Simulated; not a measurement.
# Pb2Cl6Rb4, a composed functional: a self-consistent calculation at fixed positions

Program: an electronic-structure code (development build), plane waves with its own PAW datasets. The cell is a known structure type with other elements put in, at an estimated volume. It was generated, and needn't be a real material.

## Input

Lengths are in Å, energies in eV and positions fractional. Keys for the starting density, mixing and convergence are left out.

```yaml
crystal:
  lattice:
    - [5.99714, 4.146758, 0.0]
    - [5.99714, -4.146758, 0.0]
    - [0.0, 0.0, -6.652299]
  atoms:
    - { symbol: Pb, position: [0.0924, 0.9076, 0.75] }
    - { symbol: Pb, position: [0.9076, 0.0924, 0.25] }
    - { symbol: Cl, position: [0.123, 0.123, 0.0] }
    - { symbol: Cl, position: [0.877, 0.877, 0.5] }
    - { symbol: Cl, position: [0.877, 0.877, 0.0] }
    - { symbol: Cl, position: [0.123, 0.123, 0.5] }
    - { symbol: Cl, position: [0.39, 0.61, 0.81] }
    - { symbol: Cl, position: [0.61, 0.39, 0.31] }
    - { symbol: Rb, position: [0.4818, 0.1938, 0.75] }
    - { symbol: Rb, position: [0.5182, 0.8062, 0.25] }
    - { symbol: Rb, position: [0.8062, 0.5182, 0.75] }
    - { symbol: Rb, position: [0.1938, 0.4818, 0.25] }
kpoints:
  mp_grid: { grid: [3, 3, 3], shift: [0.5, 0.5, 0.5] }
magnetization:
  spin_polarized: false
scf:
  occupations: { method: gaussian, width: 0.0231 }
  lower_state_search: "off"
hamiltonian:
  pseudopotentials: { kind: paw }
  xc:
    exchange: { pbe: { weight: 1.0, kappa: 0.636, mu: 0.2034 } }
    correlation: { pbe: { weight: 1.0, beta: 0.0417 } }
basis:
  ecutwfc: 420
```

## Result

- Free energy: -43312.6817 eV per cell, -3609.3901 eV per atom (its zero depends on the PAW datasets)
- Energy extrapolated to zero smearing: -43312.6806 eV per cell
- Valence electrons: 106
- k-points at the start of the run: 8
- Spin: not polarised

Electrons near each atom are the smooth valence density's integral over a sphere (radii in Å: Pb 1.40, Cl 1.28, Rb 1.40). The spheres may overlap, only waves up to 11 Å⁻¹ are summed, and the values aren't ionic charges.

| Atom | Electrons |
|---|---|
| Pb 1 | 12.59 |
| Pb 2 | 12.59 |
| Cl 3 | 6.51 |
| Cl 4 | 6.51 |
| Cl 5 | 6.51 |
| Cl 6 | 6.51 |
| Cl 7 | 6.31 |
| Cl 8 | 6.31 |
| Rb 9 | 7.49 |
| Rb 10 | 7.49 |
| Rb 11 | 7.49 |
| Rb 12 | 7.49 |

Long-wave Fourier components of the smooth valence density, as its integral over the cell times exp(-iG·r), in electrons:

| h k l | d, Å | Re | Im |
|---|---|---|---|
| 0 1 0 | 6.822 | 18.6 | 0.00 |
| 1 0 0 | 6.822 | 18.6 | 0.00 |
| 1 1 0 | 5.997 | 23.0 | 0.00 |
| 0 1 1 | 4.763 | -7.63 | 2.51 |
| 0 1 -1 | 4.763 | 7.63 | 2.51 |
| 1 0 1 | 4.763 | 7.63 | -2.51 |
| 1 0 -1 | 4.763 | -7.63 | -2.51 |
| 1 -1 0 | 4.147 | 24.0 | 0.00 |
| 1 2 0 | 3.602 | 8.37 | 0.00 |
| 2 1 0 | 3.602 | 8.37 | 0.00 |
| 1 -1 1 | 3.519 | 27.4 | 3.14 |
| 1 -1 -1 | 3.519 | -27.4 | 3.14 |
| 0 2 0 | 3.411 | 10.7 | 0.00 |
| 2 0 0 | 3.411 | 10.7 | 0.00 |

This state isn't known to be the ground state.
